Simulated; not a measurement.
# B2Fe2O6, PBE: a self-consistent calculation at fixed positions

Program: an electronic-structure code (development build), plane waves with its own PAW datasets. The cell is strained, with displaced atoms. It was generated, and needn't be a real material.

## Input

Lengths are in Å, energies in eV and positions fractional. Keys for the starting density, mixing and convergence are left out.

```yaml
crystal:
  lattice:
    - [2.199748, 4.03681, -0.054954]
    - [-2.33262, 4.113523, 0.008416]
    - [-0.021887, -2.744837, 5.014858]
  atoms:
    - { symbol: B, position: [0.243831, 0.252214, 0.745779] }
    - { symbol: B, position: [0.739039, 0.765634, 0.253001] }
    - { symbol: Fe, position: [0.008366, 0.98821, 0.001968] }
    - { symbol: Fe, position: [0.491257, 0.500227, 0.507516] }
    - { symbol: O, position: [0.557895, 0.954478, 0.755053] }
    - { symbol: O, position: [0.248561, 0.56058, 0.761723] }
    - { symbol: O, position: [0.97396, 0.234352, 0.743168] }
    - { symbol: O, position: [0.431666, 0.0532, 0.244113] }
    - { symbol: O, position: [0.732839, 0.451796, 0.253737] }
    - { symbol: O, position: [0.041089, 0.743856, 0.239904] }
kpoints:
  mp_grid: { grid: [5, 5, 4], shift: [0.5, 0.0, 0.5] }
magnetization:
  spin_polarized: false
scf:
  occupations: { method: cold, width: 0.2586 }
  lower_state_search: "off"
hamiltonian:
  pseudopotentials: { kind: paw }
  xc: pbe
basis:
  ecutwfc: 420
```

## Result

- Free energy: -12677.7534 eV per cell, -1267.7753 eV per atom (its zero depends on the PAW datasets)
- Energy extrapolated to zero smearing: -12677.7746 eV per cell
- Valence electrons: 74
- k-points at the start of the run: 50
- Spin: not polarised

Electrons near each atom are the smooth valence density's integral over a sphere (radii in Å: B 1.15, Fe 1.40, O 0.95). The spheres may overlap, only waves up to 11 Å⁻¹ are summed, and the values aren't ionic charges.

| Atom | Electrons |
|---|---|
| B 1 | 5.49 |
| B 2 | 5.00 |
| Fe 3 | 15.97 |
| Fe 4 | 15.70 |
| O 5 | 5.81 |
| O 6 | 5.78 |
| O 7 | 5.91 |
| O 8 | 5.87 |
| O 9 | 5.70 |
| O 10 | 5.83 |

Long-wave Fourier components of the smooth valence density, as its integral over the cell times exp(-iG·r), in electrons:

| h k l | d, Å | Re | Im |
|---|---|---|---|
| 0 0 1 | 4.998 | 0.68 | 0.48 |
| 1 1 -1 | 3.943 | 0.17 | 0.15 |
| 0 1 0 | 3.897 | 0.51 | 1.09 |
| 1 0 0 | 3.751 | 0.01 | -2.14 |
| 1 1 0 | 3.561 | 17.9 | 0.94 |
| 0 1 -1 | 3.513 | 18.0 | 1.56 |
| 1 0 -1 | 3.505 | 17.3 | -0.56 |
| 1 1 -2 | 2.775 | 27.0 | 1.99 |
| 0 1 1 | 2.766 | 26.6 | 1.36 |
| 1 0 1 | 2.665 | 26.0 | -0.52 |
| 0 0 2 | 2.499 | -4.80 | -1.34 |
| 1 0 -2 | 2.413 | 0.05 | -0.40 |
| 1 1 1 | 2.401 | -0.38 | 0.78 |
| 0 1 -2 | 2.382 | -0.24 | 0.73 |

This state isn't known to be the ground state.
